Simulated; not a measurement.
# W2Li8H2, PBE: a self-consistent calculation at fixed positions

Program: an electronic-structure code (development build), plane waves with its own PAW datasets. The cell is a slab in vacuum. It was generated, and needn't be a real material.

## Input

Lengths are in Å, energies in eV and positions fractional. Keys for the starting density, mixing and convergence are left out.

```yaml
crystal:
  lattice:
    - [5.047304, 0.0, 0.0]
    - [0.012149, -4.848, 0.0]
    - [0.0, 0.0, 17.661115]
  atoms:
    - { symbol: W, position: [0.925431, 0.17001, 0.176326] }
    - { symbol: W, position: [0.407709, 0.167468, 0.025928] }
    - { symbol: Li, position: [0.111041, 0.979696, 0.08204] }
    - { symbol: Li, position: [0.119851, 0.891358, 0.226294] }
    - { symbol: Li, position: [0.731019, 0.395653, 0.083358] }
    - { symbol: Li, position: [0.714075, 0.490345, 0.228589] }
    - { symbol: Li, position: [0.238049, 0.38634, 0.11507] }
    - { symbol: Li, position: [0.713847, 0.999182, 0.267142] }
    - { symbol: Li, position: [0.611397, 0.96126, 0.117894] }
    - { symbol: Li, position: [0.130821, 0.390847, 0.269898] }
    - { symbol: H, position: [0.436391, 0.680261, 0.177364] }
    - { symbol: H, position: [0.934928, 0.675459, 0.025086] }
kpoints:
  mp_grid: { grid: [4, 4, 1], shift: [0.5, 0.5, 0.0] }
magnetization:
  spin_polarized: false
scf:
  occupations: { method: fermi_dirac }
  lower_state_search: "off"
hamiltonian:
  pseudopotentials: { kind: paw }
  xc: pbe
basis:
  ecutwfc: 420
```

## Result

- Free energy: -22415.7166 eV per cell, -1867.9764 eV per atom (its zero depends on the PAW datasets)
- Energy extrapolated to zero smearing: -22415.5173 eV per cell
- Valence electrons: 54
- k-points at the start of the run: 8
- Spin: not polarised

Electrons near each atom are the smooth valence density's integral over a sphere (radii in Å: W 1.40, Li 1.40, H 0.66). The spheres may overlap, only waves up to 11 Å⁻¹ are summed, and the values aren't ionic charges.

| Atom | Electrons |
|---|---|
| W 1 | 13.00 |
| W 2 | 12.35 |
| Li 3 | 4.28 |
| Li 4 | 4.11 |
| Li 5 | 3.67 |
| Li 6 | 3.46 |
| Li 7 | 3.97 |
| Li 8 | 3.29 |
| Li 9 | 3.86 |
| Li 10 | 3.02 |
| H 11 | 0.59 |
| H 12 | 0.54 |

Long-wave Fourier components of the smooth valence density, as its integral over the cell times exp(-iG·r), in electrons:

| h k l | d, Å | Re | Im |
|---|---|---|---|
| 0 0 1 | 17.661 | 30.8 | -34.0 |
| 0 0 2 | 8.831 | -2.55 | -26.3 |
| 0 0 3 | 5.887 | -4.92 | -3.50 |
| 1 0 0 | 5.047 | 3.19 | 0.43 |
| 1 0 1 | 4.853 | 0.54 | -11.9 |
| 1 0 -1 | 4.853 | -8.24 | 5.34 |
| 0 1 0 | 4.848 | 10.8 | -19.6 |
| 0 1 1 | 4.675 | -3.08 | -19.1 |
| 0 1 -1 | 4.675 | 18.1 | -7.55 |
| 0 0 4 | 4.415 | 6.90 | -0.42 |
| 1 0 2 | 4.382 | -12.2 | -12.4 |
| 1 0 -2 | 4.382 | -15.5 | -4.71 |
| 0 1 2 | 4.250 | -8.60 | -8.78 |
| 0 1 -2 | 4.250 | 12.0 | 2.92 |

This state isn't known to be the ground state.
